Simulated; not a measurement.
# Pd2Ge2Mn2, r2SCAN: a self-consistent calculation at fixed positions

Program: an electronic-structure code (development build), plane waves with its own PAW datasets. The cell is disordered. It was generated, and needn't be a real material.

## Input

Lengths are in Å, energies in eV and positions fractional. Keys for the starting density, mixing and convergence are left out.

```yaml
crystal:
  lattice:
    - [4.520682, 0.32934, -0.226307]
    - [1.045286, 5.065583, 0.155571]
    - [-0.164748, 0.539082, 4.462379]
  atoms:
    - { symbol: Pd, position: [0.172505, 0.622581, 0.302854] }
    - { symbol: Pd, position: [0.872483, 0.63078, 0.76896] }
    - { symbol: Ge, position: [0.783956, 0.344384, 0.230476] }
    - { symbol: Ge, position: [0.434029, 0.329556, 0.794574] }
    - { symbol: Mn, position: [0.30208, 0.879847, 0.825882] }
    - { symbol: Mn, position: [0.385076, 0.094455, 0.30613] }
kpoints:
  mp_grid: { grid: [4, 4, 4], shift: [0.0, 0.5, 0.0] }
magnetization:
  spin_polarized: false
scf:
  occupations: { method: fermi_dirac }
  lower_state_search: "off"
hamiltonian:
  pseudopotentials: { kind: paw }
  xc: r2scan
basis:
  ecutwfc: 500
```

## Result

- Free energy: -30381.2256 eV per cell, -5063.5376 eV per atom (its zero depends on the PAW datasets)
- Energy extrapolated to zero smearing: -30381.0954 eV per cell
- Valence electrons: 94
- k-points at the start of the run: 32
- Spin: not polarised

Electrons near each atom are the smooth valence density's integral over a sphere (radii in Å: Pd 1.40, Ge 1.40, Mn 1.40). The spheres may overlap, only waves up to 11 Å⁻¹ are summed, and the values aren't ionic charges.

| Atom | Electrons |
|---|---|
| Pd 1 | 17.47 |
| Pd 2 | 17.46 |
| Ge 3 | 13.02 |
| Ge 4 | 13.18 |
| Mn 5 | 14.40 |
| Mn 6 | 14.51 |

Long-wave Fourier components of the smooth valence density, as its integral over the cell times exp(-iG·r), in electrons:

| h k l | d, Å | Re | Im |
|---|---|---|---|
| 0 1 0 | 4.911 | -13.4 | 2.95 |
| 0 0 1 | 4.421 | 2.99 | -0.32 |
| 1 0 0 | 4.337 | -4.50 | -15.8 |
| 1 1 0 | 3.839 | -8.28 | 4.17 |
| 0 1 1 | 3.599 | -13.3 | -0.16 |
| 1 0 -1 | 3.302 | 1.21 | 5.94 |
| 0 1 -1 | 3.042 | 12.9 | 0.79 |
| 1 1 1 | 2.934 | 5.28 | -12.5 |
| 1 0 1 | 2.925 | -4.39 | -1.01 |
| 1 -1 0 | 2.870 | -22.8 | -31.5 |
| 1 1 -1 | 2.865 | 2.74 | 1.27 |
| 1 -1 -1 | 2.630 | -9.42 | -22.6 |
| 1 2 0 | 2.458 | -2.94 | -17.5 |
| 0 2 0 | 2.455 | -4.26 | -3.71 |

This state isn't known to be the ground state.
